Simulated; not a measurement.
# Si4Mo4Pr2C2, PBE: a self-consistent calculation at fixed positions

Program: an electronic-structure code (development build), plane waves with its own PAW datasets. The cell matches entry 8102954 of the Crystallography Open Database, at 1.008 times its volume per atom.

## Input

Lengths are in Å, energies in eV and positions fractional. Keys for the starting density, mixing and convergence are left out.

```yaml
crystal:
  lattice:
    - [4.22519021, 4.22519021, 0.0]
    - [0.0, 4.22519021, 5.42379302]
    - [4.22519021, 0.0, 5.42379302]
  atoms:
    - { symbol: Si, position: [0.3606, 0.1394, 0.1394], spin: 0.0 }
    - { symbol: Si, position: [0.8606, 0.6394, 0.6394], spin: 0.0 }
    - { symbol: Si, position: [0.1394, 0.3606, 0.3606], spin: 0.0 }
    - { symbol: Si, position: [0.6394, 0.8606, 0.8606], spin: 0.0 }
    - { symbol: Mo, position: [0.25, 0.25, 0.75], spin: 2.0 }
    - { symbol: Mo, position: [0.75, 0.75, 0.25], spin: -2.0 }
    - { symbol: Mo, position: [0.25, 0.75, 0.25], spin: 2.0 }
    - { symbol: Mo, position: [0.75, 0.25, 0.75], spin: -2.0 }
    - { symbol: Pr, position: [0.25, 0.75, 0.75], spin: 2.0 }
    - { symbol: Pr, position: [0.75, 0.25, 0.25], spin: -2.0 }
    - { symbol: C, position: [0.0, 0.0, 0.0], spin: 0.0 }
    - { symbol: C, position: [0.5, 0.5, 0.5], spin: 0.0 }
kpoints:
  mp_grid: { grid: [4, 4, 4], shift: [0.0, 0.5, 0.5] }
magnetization:
  spin_polarized: true
scf:
  occupations: { method: gaussian, width: 0.0115 }
hamiltonian:
  pseudopotentials: { kind: paw }
  xc: pbe
basis:
  ecutwfc: 420
```

## Result

- Free energy: -36744.1962 eV per cell, -3062.0164 eV per atom (its zero depends on the PAW datasets)
- Energy extrapolated to zero smearing: -36744.1959 eV per cell
- Valence electrons: 106
- k-points at the start of the run: 32 (the crystal's symmetry wasn't imposed)
- Spin: collinear
- Total spin moment of the cell: about 0.0 μB

Electrons near each atom are the smooth valence density's integral over a sphere (radii in Å: Si 1.40, Mo 1.40, Pr 1.40, C 1.06). The spheres may overlap, only waves up to 11 Å⁻¹ are summed, and the values aren't ionic charges. The spin moments are the program's own, from other spheres that don't overlap.

| Atom | Electrons | Spin moment, μB |
|---|---|---|
| Si 1 | 3.63 | 0.00 |
| Si 2 | 3.63 | 0.00 |
| Si 3 | 3.63 | 0.00 |
| Si 4 | 3.63 | 0.00 |
| Mo 5 | 12.96 | 0.00 |
| Mo 6 | 12.96 | -0.01 |
| Mo 7 | 12.96 | 0.00 |
| Mo 8 | 12.96 | 0.00 |
| Pr 9 | 10.45 | 1.92 |
| Pr 10 | 10.46 | -1.92 |
| C 11 | 3.96 | 0.00 |
| C 12 | 3.96 | 0.00 |

Long-wave Fourier components of the smooth valence density, as its integral over the cell times exp(-iG·r), in electrons:

| h k l | d, Å | Re | Im |
|---|---|---|---|
| 0 1 1 | 5.424 | 31.3 | 0.00 |
| 1 0 1 | 4.225 | 14.0 | 0.00 |
| 1 1 0 | 4.225 | 14.0 | 0.00 |
| 1 2 1 | 3.333 | -6.72 | 0.00 |
| 1 0 -1 | 3.333 | -6.72 | 0.00 |
| 1 1 2 | 3.333 | -6.71 | 0.00 |
| 1 -1 0 | 3.333 | -6.71 | 0.00 |
| 2 1 1 | 2.988 | -10.7 | 0.00 |
| 0 1 -1 | 2.988 | -10.7 | 0.00 |
| 0 2 2 | 2.712 | 38.2 | 0.00 |
| 0 0 2 | 2.617 | -31.7 | 0.00 |
| 0 2 0 | 2.617 | -31.7 | 0.00 |
| 2 0 0 | 2.617 | -31.7 | 0.00 |
| 2 2 2 | 2.617 | -31.7 | 0.00 |

This state isn't known to be the ground state. An open f shell has many self-consistent states, and a run often ends in a higher one.
